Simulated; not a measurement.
# Te4Au2Cl2, a composed functional: a self-consistent calculation at fixed positions

Program: an electronic-structure code (development build), plane waves with its own PAW datasets. The cell is strained, with displaced atoms. It was generated, and needn't be a real material.

## Input

Lengths are in Å, energies in eV and positions fractional. Keys for the starting density, mixing and convergence are left out.

```yaml
crystal:
  lattice:
    - [4.021906, 0.005807, 0.039894]
    - [2.002381, -5.79115, -0.007234]
    - [-0.087063, -0.040189, -8.458825]
  atoms:
    - { symbol: Te, position: [0.669349, 0.753347, 0.968443] }
    - { symbol: Te, position: [0.411606, 0.187761, 0.436778] }
    - { symbol: Te, position: [0.437467, 0.215198, 0.061675] }
    - { symbol: Te, position: [0.648905, 0.765191, 0.542577] }
    - { symbol: Au, position: [0.063262, 0.826095, 0.757178] }
    - { symbol: Au, position: [0.874805, 0.168521, 0.243316] }
    - { symbol: Cl, position: [0.842887, 0.331043, 0.748963] }
    - { symbol: Cl, position: [0.096796, 0.682999, 0.256737] }
kpoints:
  mp_grid: { grid: [5, 3, 2], shift: [0.0, 0.5, 0.0] }
magnetization:
  spin_polarized: false
scf:
  occupations: { method: gaussian, width: 0.0145 }
  lower_state_search: "off"
hamiltonian:
  pseudopotentials: { kind: paw }
  xc: { exchange: rpw86, correlation: lda }
basis:
  ecutwfc: 420
```

## Result

- Free energy: -57231.3951 eV per cell, -7153.9244 eV per atom (its zero depends on the PAW datasets)
- Energy extrapolated to zero smearing: -57231.3945 eV per cell
- Valence electrons: 116
- k-points at the start of the run: 16
- Spin: not polarised

Electrons near each atom are the smooth valence density's integral over a sphere (radii in Å: Te 1.40, Au 1.40, Cl 1.28). The spheres may overlap, only waves up to 11 Å⁻¹ are summed, and the values aren't ionic charges.

| Atom | Electrons |
|---|---|
| Te 1 | 14.11 |
| Te 2 | 14.30 |
| Te 3 | 14.39 |
| Te 4 | 14.19 |
| Au 5 | 17.96 |
| Au 6 | 18.30 |
| Cl 7 | 6.24 |
| Cl 8 | 6.28 |

Long-wave Fourier components of the smooth valence density, as its integral over the cell times exp(-iG·r), in electrons:

| h k l | d, Å | Re | Im |
|---|---|---|---|
| 0 0 1 | 8.457 | 1.51 | -4.38 |
| 0 1 0 | 5.794 | 19.9 | 1.76 |
| 0 1 1 | 4.801 | -34.4 | -3.91 |
| 0 1 -1 | 4.759 | 30.3 | 2.87 |
| 0 0 2 | 4.229 | -1.54 | -0.84 |
| 1 0 0 | 3.802 | -2.86 | 14.2 |
| 1 1 0 | 3.796 | -7.76 | 10.3 |
| 1 0 -1 | 3.497 | 0.34 | -3.72 |
| 1 1 -1 | 3.484 | -1.17 | 2.79 |
| 1 1 1 | 3.442 | 6.69 | 2.71 |
| 1 0 1 | 3.439 | 1.82 | 8.57 |
| 0 1 2 | 3.431 | -4.40 | 4.87 |
| 0 1 -2 | 3.401 | -1.67 | 3.43 |
| 0 2 0 | 2.897 | -49.3 | -8.17 |

This state isn't known to be the ground state.
